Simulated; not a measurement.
# VPrCl3, PBE: a self-consistent calculation at fixed positions

Program: an electronic-structure code (development build), plane waves with its own PAW datasets. The cell is a known structure type with other elements put in, then strained and with its atoms displaced. It was generated, and needn't be a real material.

## Input

Lengths are in Å, energies in eV and positions fractional. Keys for the starting density, mixing and convergence are left out.

```yaml
crystal:
  lattice:
    - [4.691515, 0.019829, -0.00076]
    - [0.019829, 4.756342, 0.023459]
    - [-0.00076, 0.023459, 4.710297]
  atoms:
    - { symbol: V, position: [0.530429, 0.499636, 0.513625], spin: 2.0 }
    - { symbol: Pr, position: [0.975154, 0.978821, 0.998267], spin: -2.0 }
    - { symbol: Cl, position: [0.491622, 0.489061, 0.014537] }
    - { symbol: Cl, position: [0.984213, 0.514661, 0.5115] }
    - { symbol: Cl, position: [0.481953, 0.003458, 0.432746] }
kpoints:
  mp_grid: { grid: [4, 4, 4], shift: [0.0, 0.0, 0.0] }
magnetization:
  spin_polarized: true
  magnetic_field: 4.16
scf:
  occupations: { method: tetrahedron }
hamiltonian:
  pseudopotentials: { kind: paw }
  xc: pbe
basis:
  ecutwfc: 420
```

## Result

- Free energy: -13090.3157 eV per cell, -2618.0631 eV per atom (its zero depends on the PAW datasets)
- Valence electrons: 47
- k-points at the start of the run: 36
- Spin: collinear
- Total spin moment of the cell: about -0.1 μB

Electrons near each atom are the smooth valence density's integral over a sphere (radii in Å: V 1.40, Pr 1.40, Cl 1.28). The spheres may overlap, only waves up to 11 Å⁻¹ are summed, and the values aren't ionic charges. The spin moments are the program's own, from other spheres that don't overlap.

| Atom | Electrons | Spin moment, μB |
|---|---|---|
| V 1 | 12.60 | 2.08 |
| Pr 2 | 10.47 | -2.75 |
| Cl 3 | 6.37 | 0.04 |
| Cl 4 | 6.43 | 0.04 |
| Cl 5 | 6.34 | 0.02 |

Long-wave Fourier components of the smooth valence density, as its integral over the cell times exp(-iG·r), in electrons:

| h k l | d, Å | Re | Im |
|---|---|---|---|
| 0 1 0 | 4.756 | -7.14 | 1.19 |
| 0 0 1 | 4.710 | -6.59 | -1.28 |
| 1 0 0 | 4.691 | -6.99 | 3.08 |
| 0 1 1 | 3.363 | 11.8 | -1.98 |
| 1 1 0 | 3.354 | 11.2 | 0.26 |
| 0 1 -1 | 3.330 | 11.9 | 2.63 |
| 1 -1 0 | 3.326 | 11.5 | -2.99 |
| 1 0 -1 | 3.325 | 11.3 | -2.50 |
| 1 0 1 | 3.323 | 10.5 | 0.69 |
| 1 1 1 | 2.741 | 5.99 | 5.08 |
| 1 -1 -1 | 2.726 | 6.04 | 1.10 |
| 1 1 -1 | 2.724 | 5.83 | 2.13 |
| 1 -1 1 | 2.708 | 5.93 | 3.99 |
| 0 2 0 | 2.378 | 17.7 | 0.88 |

This state isn't known to be the ground state. An open f shell has many self-consistent states, and a run often ends in a higher one.
